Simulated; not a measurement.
# O8Rb4Mn2, r2SCAN: a self-consistent calculation at fixed positions

Program: an electronic-structure code (development build), plane waves with its own PAW datasets. The cell is a known structure type with other elements put in, at an estimated volume. It was generated, and needn't be a real material.

## Input

Lengths are in Å, energies in eV and positions fractional. Keys for the starting density, mixing and convergence are left out.

```yaml
crystal:
  lattice:
    - [0.0, 6.19271822, 0.0]
    - [6.32622891, -3.09635861, 0.0]
    - [3.37054357, 0.0, -6.96610327]
  atoms:
    - { symbol: O, position: [0.084, 0.168, 0.649] }
    - { symbol: O, position: [0.916, 0.832, 0.351] }
    - { symbol: Rb, position: [0.517, 0.034, 0.757] }
    - { symbol: Rb, position: [0.483, 0.966, 0.243] }
    - { symbol: O, position: [0.38, 0.282, 0.926] }
    - { symbol: O, position: [0.098, 0.718, 0.074] }
    - { symbol: O, position: [0.62, 0.718, 0.074] }
    - { symbol: O, position: [0.902, 0.282, 0.926] }
    - { symbol: O, position: [0.336, 0.672, 0.623] }
    - { symbol: O, position: [0.664, 0.328, 0.377] }
    - { symbol: Mn, position: [0.175, 0.35, 0.773] }
    - { symbol: Mn, position: [0.825, 0.65, 0.227] }
    - { symbol: Rb, position: [0.846, 0.692, 0.738] }
    - { symbol: Rb, position: [0.154, 0.308, 0.262] }
kpoints:
  mp_grid: { grid: [4, 3, 3], shift: [0.0, 0.5, 0.0] }
magnetization:
  spin_polarized: false
scf:
  occupations: { method: fermi_dirac }
  lower_state_search: "off"
hamiltonian:
  pseudopotentials: { kind: paw }
  xc: r2scan
basis:
  ecutwfc: 500
```

## Result

- Free energy: -25468.1844 eV per cell, -1819.1560 eV per atom (its zero depends on the PAW datasets)
- Energy extrapolated to zero smearing: -25467.9777 eV per cell
- Valence electrons: 114
- k-points at the start of the run: 19
- Spin: not polarised

Electrons near each atom are the smooth valence density's integral over a sphere (radii in Å: O 0.95, Rb 1.40, Mn 1.40). The spheres may overlap, only waves up to 11 Å⁻¹ are summed, and the values aren't ionic charges.

| Atom | Electrons |
|---|---|
| O 1 | 5.54 |
| O 2 | 5.54 |
| Rb 3 | 7.49 |
| Rb 4 | 7.49 |
| O 5 | 5.51 |
| O 6 | 5.51 |
| O 7 | 5.51 |
| O 8 | 5.51 |
| O 9 | 5.51 |
| O 10 | 5.51 |
| Mn 11 | 15.63 |
| Mn 12 | 15.63 |
| Rb 13 | 7.49 |
| Rb 14 | 7.49 |

Long-wave Fourier components of the smooth valence density, as its integral over the cell times exp(-iG·r), in electrons:

| h k l | d, Å | Re | Im |
|---|---|---|---|
| 0 0 1 | 6.966 | 9.05 | 0.00 |
| 0 1 1 | 5.824 | 17.0 | 0.00 |
| 0 1 0 | 5.695 | -11.0 | 0.00 |
| 1 0 0 | 5.441 | 10.8 | 0.00 |
| 1 -1 0 | 5.441 | 10.8 | 0.00 |
| 1 0 1 | 4.799 | 21.5 | 0.00 |
| 1 -1 -1 | 4.799 | 21.5 | 0.00 |
| 1 0 -1 | 3.911 | -21.0 | 0.00 |
| 1 -1 1 | 3.911 | -21.0 | 0.00 |
| 0 1 2 | 3.797 | 25.5 | 0.00 |
| 0 1 -1 | 3.691 | -24.3 | 0.00 |
| 0 0 2 | 3.483 | -31.7 | 0.00 |
| 1 1 1 | 3.468 | -11.2 | 0.00 |
| 1 -2 -1 | 3.468 | -11.2 | 0.00 |

This state isn't known to be the ground state.
